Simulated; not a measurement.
# Rh4Th2, BLYP: a self-consistent calculation at fixed positions

Program: an electronic-structure code (development build), plane waves with its own PAW datasets. The cell is a known structure type with other elements put in, at an estimated volume. It was generated, and needn't be a real material.

## Input

Lengths are in Å, energies in eV and positions fractional. Keys for the starting density, mixing and convergence are left out.

```yaml
crystal:
  lattice:
    - [0.0, 3.795737, 3.795737]
    - [3.795737, 0.0, 3.795737]
    - [3.795737, 3.795737, 0.0]
  atoms:
    - { symbol: Rh, position: [0.625, 0.625, 0.625] }
    - { symbol: Rh, position: [0.125, 0.625, 0.625] }
    - { symbol: Rh, position: [0.625, 0.625, 0.125] }
    - { symbol: Rh, position: [0.625, 0.125, 0.625] }
    - { symbol: Th, position: [0.0, 0.0, 0.0] }
    - { symbol: Th, position: [0.25, 0.25, 0.25] }
kpoints:
  mp_grid: { grid: [4, 4, 4], shift: [0.0, 0.0, 0.0] }
magnetization:
  spin_polarized: false
scf:
  occupations: { method: fermi_dirac }
  lower_state_search: "off"
hamiltonian:
  pseudopotentials: { kind: paw }
  xc: blyp
basis:
  ecutwfc: 420
```

## Result

- Free energy: -52203.4923 eV per cell, -8700.5820 eV per atom (its zero depends on the PAW datasets)
- Energy extrapolated to zero smearing: -52203.4082 eV per cell
- Valence electrons: 92
- k-points at the start of the run: 8
- Spin: not polarised

Electrons near each atom are the smooth valence density's integral over a sphere (radii in Å: Rh 1.40, Th 1.40). The spheres may overlap, only waves up to 11 Å⁻¹ are summed, and the values aren't ionic charges.

| Atom | Electrons |
|---|---|
| Rh 1 | 16.49 |
| Rh 2 | 16.49 |
| Rh 3 | 16.49 |
| Rh 4 | 16.49 |
| Th 5 | 8.75 |
| Th 6 | 8.75 |

Long-wave Fourier components of the smooth valence density, as the integral over the cell of the density times exp(-iG·r), in electrons:

| h k l | d, Å | Re | Im |
|---|---|---|---|
| 0 0 1 | 4.383 | -12.4 | 12.4 |
| 0 1 0 | 4.383 | -12.4 | 12.4 |
| 1 0 0 | 4.383 | -12.4 | 12.4 |
| 1 1 1 | 4.383 | -12.4 | -12.4 |
| 1 2 1 | 2.684 | 5.83 | 0.00 |
| 2 1 1 | 2.684 | 5.83 | 0.00 |
| 0 1 -1 | 2.684 | 5.83 | 0.00 |
| 1 0 -1 | 2.684 | 5.83 | 0.00 |
| 1 1 2 | 2.684 | 5.83 | 0.00 |
| 1 -1 0 | 2.684 | 5.83 | 0.00 |
| 0 1 2 | 2.289 | 13.3 | 13.3 |
| 0 2 1 | 2.289 | 13.3 | 13.3 |
| 1 0 2 | 2.289 | 13.3 | 13.3 |
| 1 1 -1 | 2.289 | 13.3 | -13.3 |

This state isn't known to be the ground state.
